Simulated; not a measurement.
# SnAs2Se6K2, PBE: a self-consistent calculation at fixed positions

Program: an electronic-structure code (development build), plane waves with its own PAW datasets. The cell is a known structure type with other elements put in, then strained and with its atoms displaced. It was generated, and needn't be a real material.

## Input

Lengths are in Å, energies in eV and positions fractional. Keys for the starting density, mixing and convergence are left out.

```yaml
crystal:
  lattice:
    - [3.587823, 6.017534, 0.035312]
    - [-3.531953, 5.985277, 0.100158]
    - [-0.069547, 0.083884, 7.547567]
  atoms:
    - { symbol: Sn, position: [0.99495, 0.006974, 0.996389] }
    - { symbol: As, position: [0.332657, 0.323719, 0.060946] }
    - { symbol: As, position: [0.66659, 0.665382, 0.936625] }
    - { symbol: Se, position: [0.12484, 0.215173, 0.223264] }
    - { symbol: Se, position: [0.660626, 0.12916, 0.225166] }
    - { symbol: Se, position: [0.226052, 0.66082, 0.225221] }
    - { symbol: Se, position: [0.889686, 0.780723, 0.762891] }
    - { symbol: Se, position: [0.331213, 0.882495, 0.778228] }
    - { symbol: Se, position: [0.776814, 0.332846, 0.782669] }
    - { symbol: K, position: [0.334127, 0.324812, 0.600338] }
    - { symbol: K, position: [0.669467, 0.659975, 0.398756] }
kpoints:
  mp_grid: { grid: [3, 3, 3], shift: [0.5, 0.0, 0.5] }
magnetization:
  spin_polarized: false
scf:
  occupations: { method: fermi_dirac, width: 0.1242 }
  lower_state_search: "off"
hamiltonian:
  pseudopotentials: { kind: paw }
  xc: pbe
basis:
  ecutwfc: 420
```

## Result

- Free energy: -51632.3346 eV per cell, -4693.8486 eV per atom (its zero depends on the PAW datasets)
- Energy extrapolated to zero smearing: -51632.3272 eV per cell
- Valence electrons: 158
- k-points at the start of the run: 14
- Spin: not polarised

Electrons near each atom are the smooth valence density's integral over a sphere (radii in Å: Sn 1.40, As 1.40, Se 1.40, K 1.40). The spheres may overlap, only waves up to 11 Å⁻¹ are summed, and the values aren't ionic charges.

| Atom | Electrons |
|---|---|
| Sn 1 | 12.24 |
| As 2 | 14.12 |
| As 3 | 14.00 |
| Se 4 | 15.12 |
| Se 5 | 15.05 |
| Se 6 | 14.99 |
| Se 7 | 15.00 |
| Se 8 | 15.04 |
| Se 9 | 15.08 |
| K 10 | 7.79 |
| K 11 | 7.79 |

Long-wave Fourier components of the smooth valence density, as its integral over the cell times exp(-iG·r), in electrons:

| h k l | d, Å | Re | Im |
|---|---|---|---|
| 0 0 1 | 7.545 | 39.4 | 0.40 |
| 1 0 0 | 6.148 | 2.35 | -0.99 |
| 0 1 0 | 6.097 | 3.40 | -2.25 |
| 1 1 0 | 6.000 | 4.50 | -0.24 |
| 0 1 1 | 4.807 | -16.7 | -1.21 |
| 1 0 -1 | 4.777 | 28.2 | -2.20 |
| 1 0 1 | 4.756 | -16.8 | 1.48 |
| 1 1 1 | 4.749 | 28.4 | -1.28 |
| 0 1 -1 | 4.680 | 29.8 | -3.38 |
| 1 1 -1 | 4.646 | -13.6 | -2.60 |
| 0 0 2 | 3.773 | -41.3 | 0.25 |
| 1 -1 0 | 3.559 | 16.4 | -2.62 |
| 2 1 0 | 3.501 | 14.6 | 2.80 |
| 1 2 0 | 3.473 | 16.9 | 0.77 |

This state isn't known to be the ground state.
